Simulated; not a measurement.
# CaMn2O3, a composed functional: a self-consistent calculation at fixed positions

Program: an electronic-structure code (development build), plane waves with its own PAW datasets. The cell is a known structure type with other elements put in, then strained and with its atoms displaced. It was generated, and needn't be a real material.

## Input

Lengths are in Å, energies in eV and positions fractional. Keys for the starting density, mixing and convergence are left out.

```yaml
crystal:
  lattice:
    - [-0.000804, 0.000851, 3.382147]
    - [-0.001619, -4.169161, -0.001051]
    - [5.221681, 2.08618, -1.691788]
  atoms:
    - { symbol: Ca, position: [0.528004, 0.009304, 0.007998] }
    - { symbol: Mn, position: [0.211204, 0.689986, 0.37863] }
    - { symbol: Mn, position: [0.805055, 0.288331, 0.625196] }
    - { symbol: O, position: [0.178561, 0.173636, 0.375483] }
    - { symbol: O, position: [0.816269, 0.820337, 0.615317] }
    - { symbol: O, position: [0.911436, 0.531701, 0.992373] }
kpoints:
  mp_grid: { grid: [6, 5, 4], shift: [0.0, 0.5, 0.5] }
magnetization:
  spin_polarized: false
scf:
  occupations: { method: fermi_dirac }
  lower_state_search: "off"
hamiltonian:
  pseudopotentials: { kind: paw }
  xc: { exchange: pbe, correlation: pbe }
basis:
  ecutwfc: 420
```

## Result

- Free energy: -11316.6082 eV per cell, -1886.1014 eV per atom (its zero depends on the PAW datasets)
- Energy extrapolated to zero smearing: -11316.4178 eV per cell
- Valence electrons: 58
- k-points at the start of the run: 60
- Spin: not polarised

Electrons near each atom are the smooth valence density's integral over a sphere (radii in Å: Ca 1.40, Mn 1.40, O 0.95). The spheres may overlap, only waves up to 11 Å⁻¹ are summed, and the values aren't ionic charges.

| Atom | Electrons |
|---|---|
| Ca 1 | 8.48 |
| Mn 2 | 14.67 |
| Mn 3 | 14.79 |
| O 4 | 5.64 |
| O 5 | 5.65 |
| O 6 | 5.62 |

Long-wave Fourier components of the smooth valence density, as its integral over the cell times exp(-iG·r), in electrons:

| h k l | d, Å | Re | Im |
|---|---|---|---|
| 0 0 1 | 5.221 | -13.2 | -0.14 |
| 0 1 -1 | 3.873 | -5.85 | 0.32 |
| 0 1 0 | 3.871 | -0.93 | 0.20 |
| 1 0 -1 | 3.218 | 11.1 | 2.66 |
| 1 0 0 | 3.217 | 8.26 | 3.26 |
| 0 1 -2 | 2.673 | 12.2 | 3.44 |
| 0 1 1 | 2.671 | 10.3 | 0.69 |
| 1 -1 0 | 2.627 | -18.7 | 0.05 |
| 1 1 -1 | 2.626 | -19.5 | -0.81 |
| 0 0 2 | 2.610 | 9.84 | -0.10 |
| 1 0 -2 | 2.426 | -24.8 | 2.78 |
| 1 0 1 | 2.425 | -24.0 | 3.88 |
| 1 -1 1 | 2.347 | 0.24 | -3.69 |
| 1 -1 -1 | 2.347 | -0.06 | -3.23 |

This state isn't known to be the ground state.
